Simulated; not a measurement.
# Sn2Li2Be2, HSE06: a self-consistent calculation at fixed positions

Program: an electronic-structure code (development build), plane waves with its own PAW datasets. The cell is a known structure type with other elements put in, then strained and with its atoms displaced. It was generated, and needn't be a real material.

## Input

Lengths are in Å, energies in eV and positions fractional. Keys for the starting density, mixing and convergence are left out.

```yaml
crystal:
  lattice:
    - [3.958245, 0.000771, 0.003379]
    - [0.000771, 3.952618, 0.000381]
    - [0.005605, 0.000633, 6.558768]
  atoms:
    - { symbol: Sn, position: [0.001795, 0.436498, 0.797764] }
    - { symbol: Sn, position: [0.512959, 0.974493, 0.217881] }
    - { symbol: Li, position: [0.98735, 0.484682, 0.332903] }
    - { symbol: Li, position: [0.478715, 0.009193, 0.636979] }
    - { symbol: Be, position: [0.965497, 0.003493, 0.002517] }
    - { symbol: Be, position: [0.472011, 0.473828, 0.981332] }
kpoints:
  mp_grid: { grid: [3, 3, 2], shift: [0, 0, 0] }
magnetization:
  spin_polarized: false
scf:
  occupations: { method: fermi_dirac, width: 0.0496 }
hamiltonian:
  pseudopotentials: { kind: paw }
  xc: hse06
basis:
  ecutwfc: 420
```

## Result

The hybrid ran on the mesh above. Its free energy and density were then corrected to a 5×5×3 mesh, by adding the change that a PBE run showed between the two meshes.

- Free energy: -12650.9049 eV per cell, -2108.4841 eV per atom (its zero depends on the PAW datasets)
- Valence electrons: 38
- k-points at the start of the run: 10
- Spin: not polarised

Electrons near each atom are the smooth valence density's integral over a sphere (radii in Å: Sn 1.40, Li 1.40, Be 1.31). The spheres may overlap, only waves up to 11 Å⁻¹ are summed, and the values aren't ionic charges.

| Atom | Electrons |
|---|---|
| Sn 1 | 12.58 |
| Sn 2 | 12.46 |
| Li 3 | 2.62 |
| Li 4 | 2.62 |
| Be 5 | 2.12 |
| Be 6 | 2.05 |

Long-wave Fourier components of the smooth valence density, as its integral over the cell times exp(-iG·r), in electrons:

| h k l | d, Å | Re | Im |
|---|---|---|---|
| 0 0 1 | 6.559 | 6.20 | -0.42 |
| 1 0 0 | 3.958 | 0.04 | 0.63 |
| 0 1 0 | 3.953 | 0.68 | -2.83 |
| 1 0 1 | 3.392 | 2.36 | 14.4 |
| 1 0 -1 | 3.386 | 0.01 | -13.9 |
| 0 1 1 | 3.386 | 3.74 | -14.4 |
| 0 1 -1 | 3.385 | -5.69 | 12.9 |
| 0 0 2 | 3.279 | -15.2 | 1.46 |
| 1 1 0 | 2.797 | -17.3 | -3.67 |
| 1 -1 0 | 2.796 | -17.0 | 4.76 |
| 1 1 1 | 2.574 | 1.04 | 0.38 |
| 1 -1 1 | 2.573 | -1.49 | 2.29 |
| 1 1 -1 | 2.572 | -2.62 | -1.35 |
| 1 -1 -1 | 2.571 | 0.04 | 0.72 |

This state isn't known to be the ground state.
